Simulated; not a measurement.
# CoCl2, a composed functional: a self-consistent calculation at fixed positions

Program: an electronic-structure code (development build), plane waves with its own PAW datasets. The cell matches entry 9014719 of the Crystallography Open Database, at 1.024 times its volume per atom.

## Input

Lengths are in Å, energies in eV and positions fractional. Keys for the starting density, mixing and convergence are left out.

```yaml
crystal:
  lattice:
    - [3.581737, 0.0, 0.0]
    - [-1.790868, 3.101877, 0.0]
    - [-1.790868, 1.033956, 5.83313]
  atoms:
    - { symbol: Co, position: [0.0, 0.0, 0.0], spin: 3.0 }
    - { symbol: Cl, position: [0.58913, 0.41087, 0.7674] }
    - { symbol: Cl, position: [0.41087, 0.58913, 0.2326] }
kpoints:
  mp_grid: { grid: [4, 4, 2], shift: [0, 0, 0] }
magnetization:
  spin_polarized: true
scf:
  occupations: { method: fermi_dirac }
hamiltonian:
  pseudopotentials: { kind: paw }
  xc: { preset: r2scan0, exx: 0.072 }
basis:
  ecutwfc: 500
```

## Result

The hybrid ran on the mesh above. Its free energy and density were then corrected to a 6×6×3 mesh, by adding the change that an r2SCAN run showed between the two meshes.

- Free energy: -7301.0390 eV per cell, -2433.6797 eV per atom (its zero depends on the PAW datasets)
- Valence electrons: 31
- k-points at the start of the run: 14
- Spin: collinear
- Total spin moment of the cell: about 3.0 μB

Electrons near each atom are the smooth valence density's integral over a sphere (radii in Å: Co 1.39, Cl 1.28). The spheres may overlap, only waves up to 11 Å⁻¹ are summed, and the values aren't ionic charges. The spin moments are the program's own, from other spheres that don't overlap.

| Atom | Electrons | Spin moment, μB |
|---|---|---|
| Co 1 | 16.00 | 2.66 |
| Cl 2 | 6.28 | 0.12 |
| Cl 3 | 6.28 | 0.12 |

Long-wave Fourier components of the smooth valence density, as its integral over the cell times exp(-iG·r), in electrons:

| h k l | d, Å | Re | Im |
|---|---|---|---|
| 0 0 1 | 5.833 | 16.6 | 0.00 |
| 0 1 0 | 3.054 | 6.41 | 0.00 |
| 1 0 0 | 3.054 | 6.41 | 0.00 |
| 1 -1 -1 | 3.054 | 6.41 | 0.00 |
| 1 0 -1 | 2.924 | 15.1 | 0.00 |
| 1 -1 0 | 2.924 | 15.1 | 0.00 |
| 0 1 1 | 2.924 | 15.1 | 0.00 |
| 0 0 2 | 2.917 | 5.77 | 0.00 |
| 0 1 -1 | 2.530 | 8.02 | 0.00 |
| 1 0 1 | 2.530 | 8.02 | 0.00 |
| 1 -1 -2 | 2.530 | 8.03 | 0.00 |
| 0 1 2 | 2.321 | 14.8 | 0.00 |
| 1 0 -2 | 2.321 | 14.8 | 0.00 |
| 1 -1 1 | 2.321 | 14.8 | 0.00 |

This state isn't known to be the ground state.
